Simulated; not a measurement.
# Pt4In2Sr4, LDA: a self-consistent calculation at fixed positions

Program: an electronic-structure code (development build), plane waves with its own PAW datasets. The cell is strained, with displaced atoms. It was generated, and needn't be a real material.

## Input

Lengths are in Å, energies in eV and positions fractional. Keys for the starting density, mixing and convergence are left out.

```yaml
crystal:
  lattice:
    - [5.305707, 2.990962, 0.065808]
    - [5.282093, -2.950484, 0.141375]
    - [1.787552, 0.109449, -8.115728]
  atoms:
    - { symbol: Pt, position: [0.299108, 0.001172, 0.992168] }
    - { symbol: Pt, position: [0.01948, 0.737992, 0.494941] }
    - { symbol: Pt, position: [0.729377, 0.985842, 0.01956] }
    - { symbol: Pt, position: [0.995824, 0.29329, 0.489834] }
    - { symbol: In, position: [0.191668, 0.83853, 0.753901] }
    - { symbol: In, position: [0.867444, 0.156087, 0.251695] }
    - { symbol: Sr, position: [0.475044, 0.2249, 0.629153] }
    - { symbol: Sr, position: [0.775596, 0.520576, 0.860684] }
    - { symbol: Sr, position: [0.52411, 0.838975, 0.360432] }
    - { symbol: Sr, position: [0.180141, 0.527271, 0.135756] }
kpoints:
  mp_grid: { grid: [4, 4, 3], shift: [0.0, 0.5, 0.0] }
magnetization:
  spin_polarized: false
scf:
  occupations: { method: fermi_dirac }
  lower_state_search: "off"
hamiltonian:
  pseudopotentials: { kind: paw }
  xc: lda
basis:
  ecutwfc: 420
```

## Result

- Free energy: -73678.8130 eV per cell, -7367.8813 eV per atom (its zero depends on the PAW datasets)
- Energy extrapolated to zero smearing: -73678.7534 eV per cell
- Valence electrons: 138
- k-points at the start of the run: 24
- Spin: not polarised

Electrons near each atom are the smooth valence density's integral over a sphere (radii in Å: Pt 1.40, In 1.40, Sr 1.40). The spheres may overlap, only waves up to 11 Å⁻¹ are summed, and the values aren't ionic charges.

| Atom | Electrons |
|---|---|
| Pt 1 | 16.97 |
| Pt 2 | 16.91 |
| Pt 3 | 16.97 |
| Pt 4 | 16.93 |
| In 5 | 11.56 |
| In 6 | 11.60 |
| Sr 7 | 8.07 |
| Sr 8 | 8.07 |
| Sr 9 | 8.10 |
| Sr 10 | 8.10 |

Long-wave Fourier components of the smooth valence density, as its integral over the cell times exp(-iG·r), in electrons:

| h k l | d, Å | Re | Im |
|---|---|---|---|
| 0 0 1 | 8.147 | -0.21 | -3.11 |
| 1 1 0 | 5.192 | -1.24 | -1.27 |
| 1 0 0 | 5.161 | 24.4 | -2.37 |
| 0 1 0 | 5.151 | 27.0 | 3.17 |
| 1 1 1 | 4.828 | 0.98 | 0.91 |
| 1 0 1 | 4.617 | -12.5 | -3.71 |
| 0 1 1 | 4.509 | 14.3 | 0.05 |
| 0 1 -1 | 4.213 | 28.9 | 6.08 |
| 1 0 -1 | 4.142 | -33.2 | 7.06 |
| 0 0 2 | 4.074 | 31.5 | 1.14 |
| 1 1 -1 | 4.035 | -6.10 | -2.97 |
| 1 1 2 | 3.562 | 0.28 | 2.62 |
| 1 0 2 | 3.401 | 3.88 | 1.51 |
| 0 1 2 | 3.319 | 2.96 | 0.53 |

This state isn't known to be the ground state.
